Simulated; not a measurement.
# CeGa5Dy, a composed functional: a self-consistent calculation at fixed positions

Program: an electronic-structure code (development build), plane waves with its own PAW datasets. The cell is a known structure type with other elements put in, at an estimated volume. It was generated, and needn't be a real material.

## Input

Lengths are in Å, energies in eV and positions fractional. Keys for the starting density, mixing and convergence are left out.

```yaml
crystal:
  lattice:
    - [4.43525837, 0.0, 0.0]
    - [0.0, 4.43525837, 0.0]
    - [0.0, 0.0, 7.26838692]
  atoms:
    - { symbol: Ce, position: [0.0, 0.0, 0.0] }
    - { symbol: Ga, position: [0.0, 0.5, 0.3103] }
    - { symbol: Ga, position: [0.5, 0.0, 0.3103] }
    - { symbol: Ga, position: [0.0, 0.5, 0.6897] }
    - { symbol: Ga, position: [0.5, 0.0, 0.6897] }
    - { symbol: Dy, position: [0.0, 0.0, 0.5] }
    - { symbol: Ga, position: [0.5, 0.5, 0.0] }
kpoints:
  mp_grid: { grid: [4, 4, 3], shift: [0.5, 0.5, 0.0] }
magnetization:
  spin_polarized: false
scf:
  occupations: { method: fermi_dirac, width: 0.0384 }
  lower_state_search: "off"
hamiltonian:
  pseudopotentials: { kind: paw }
  xc:
    exchange: { pbe: { weight: 1.0, kappa: 1.119, mu: 0.1421 } }
    correlation: pbesol
basis:
  ecutwfc: 420
```

## Result

- Free energy: -35796.8659 eV per cell, -5113.8380 eV per atom (its zero depends on the PAW datasets)
- Energy extrapolated to zero smearing: -35796.7786 eV per cell
- Valence electrons: 97
- k-points at the start of the run: 6
- Spin: not polarised

Electrons near each atom are the smooth valence density's integral over a sphere (radii in Å: Ce 1.40, Ga 1.40, Dy 1.40). The spheres may overlap, only waves up to 11 Å⁻¹ are summed, and the values aren't ionic charges.

| Atom | Electrons |
|---|---|
| Ce 1 | 9.51 |
| Ga 2 | 12.15 |
| Ga 3 | 12.15 |
| Ga 4 | 12.15 |
| Ga 5 | 12.15 |
| Dy 6 | 18.55 |
| Ga 7 | 11.97 |

Long-wave Fourier components of the smooth valence density, as its integral over the cell times exp(-iG·r), in electrons:

| h k l | d, Å | Re | Im |
|---|---|---|---|
| 0 0 1 | 7.268 | -14.1 | 0.00 |
| 0 1 0 | 4.435 | 12.6 | 0.00 |
| 1 0 0 | 4.435 | 12.6 | 0.00 |
| 0 1 1 | 3.786 | -18.5 | 0.00 |
| 0 1 -1 | 3.786 | -18.5 | 0.00 |
| 1 0 1 | 3.786 | -18.5 | 0.00 |
| 1 0 -1 | 3.786 | -18.5 | 0.00 |
| 0 0 2 | 3.634 | 1.32 | 0.00 |
| 1 1 0 | 3.136 | -9.91 | 0.00 |
| 1 -1 0 | 3.136 | -9.91 | 0.00 |
| 1 1 1 | 2.880 | 13.9 | 0.00 |
| 1 1 -1 | 2.880 | 13.9 | 0.00 |
| 1 -1 1 | 2.880 | 13.9 | 0.00 |
| 1 -1 -1 | 2.880 | 13.9 | 0.00 |

This state isn't known to be the ground state.
